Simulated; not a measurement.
# InAg2Tm, PBE0: a self-consistent calculation at fixed positions

Program: an electronic-structure code (development build), plane waves with its own PAW datasets. The cell is a known structure type with other elements put in, at an estimated volume. It was generated, and needn't be a real material.

## Input

Lengths are in Å, energies in eV and positions fractional. Keys for the starting density, mixing and convergence are left out.

```yaml
crystal:
  lattice:
    - [0.0, 3.439357, 3.439357]
    - [3.439357, 0.0, 3.439357]
    - [3.439357, 3.439357, 0.0]
  atoms:
    - { symbol: In, position: [0.0, 0.0, 0.0] }
    - { symbol: Ag, position: [0.25, 0.25, 0.25] }
    - { symbol: Ag, position: [0.75, 0.75, 0.75] }
    - { symbol: Tm, position: [0.5, 0.5, 0.5], spin: 2.0 }
kpoints:
  mp_grid: { grid: [5, 5, 5], shift: [0, 0, 0] }
magnetization:
  spin_polarized: true
scf:
  occupations: { method: gaussian, width: 0.2794 }
hamiltonian:
  pseudopotentials: { kind: paw }
  xc: pbe0
basis:
  ecutwfc: 420
```

## Result

- Free energy: -33697.3522 eV per cell, -8424.3380 eV per atom (its zero depends on the PAW datasets)
- Energy extrapolated to zero smearing: -33697.3404 eV per cell
- Valence electrons: 74
- k-points at the start of the run: 10
- Spin: collinear
- Total spin moment of the cell: about 2.2 μB

Electrons near each atom are the smooth valence density's integral over a sphere (radii in Å: In 1.40, Ag 1.40, Tm 1.40). The spheres may overlap, only waves up to 11 Å⁻¹ are summed, and the values aren't ionic charges. The spin moments are the program's own, from other spheres that don't overlap.

| Atom | Electrons | Spin moment, μB |
|---|---|---|
| In 1 | 11.52 | 0.00 |
| Ag 2 | 18.18 | 0.01 |
| Ag 3 | 18.18 | 0.01 |
| Tm 4 | 20.68 | 2.06 |

Long-wave Fourier components of the smooth valence density, as the integral over the cell of the density times exp(-iG·r), in electrons:

| h k l | d, Å | Re | Im |
|---|---|---|---|
| 0 0 1 | 3.971 | -8.52 | 0.00 |
| 0 1 0 | 3.971 | -8.52 | 0.00 |
| 1 0 0 | 3.971 | -8.52 | 0.00 |
| 1 1 1 | 3.971 | -8.52 | 0.00 |
| 0 1 1 | 3.439 | -2.52 | 0.00 |
| 1 0 1 | 3.439 | -2.52 | 0.00 |
| 1 1 0 | 3.439 | -2.52 | 0.00 |
| 0 1 -1 | 2.432 | 40.6 | 0.00 |
| 1 0 -1 | 2.432 | 40.6 | 0.00 |
| 1 1 2 | 2.432 | 40.6 | 0.00 |
| 1 2 1 | 2.432 | 40.6 | 0.00 |
| 1 -1 0 | 2.432 | 40.6 | 0.00 |
| 2 1 1 | 2.432 | 40.6 | 0.00 |
| 0 1 2 | 2.074 | -6.88 | 0.00 |

This state isn't known to be the ground state. A hybrid can settle in a wrong state on a partly filled d or f shell, so these values are doubtful.
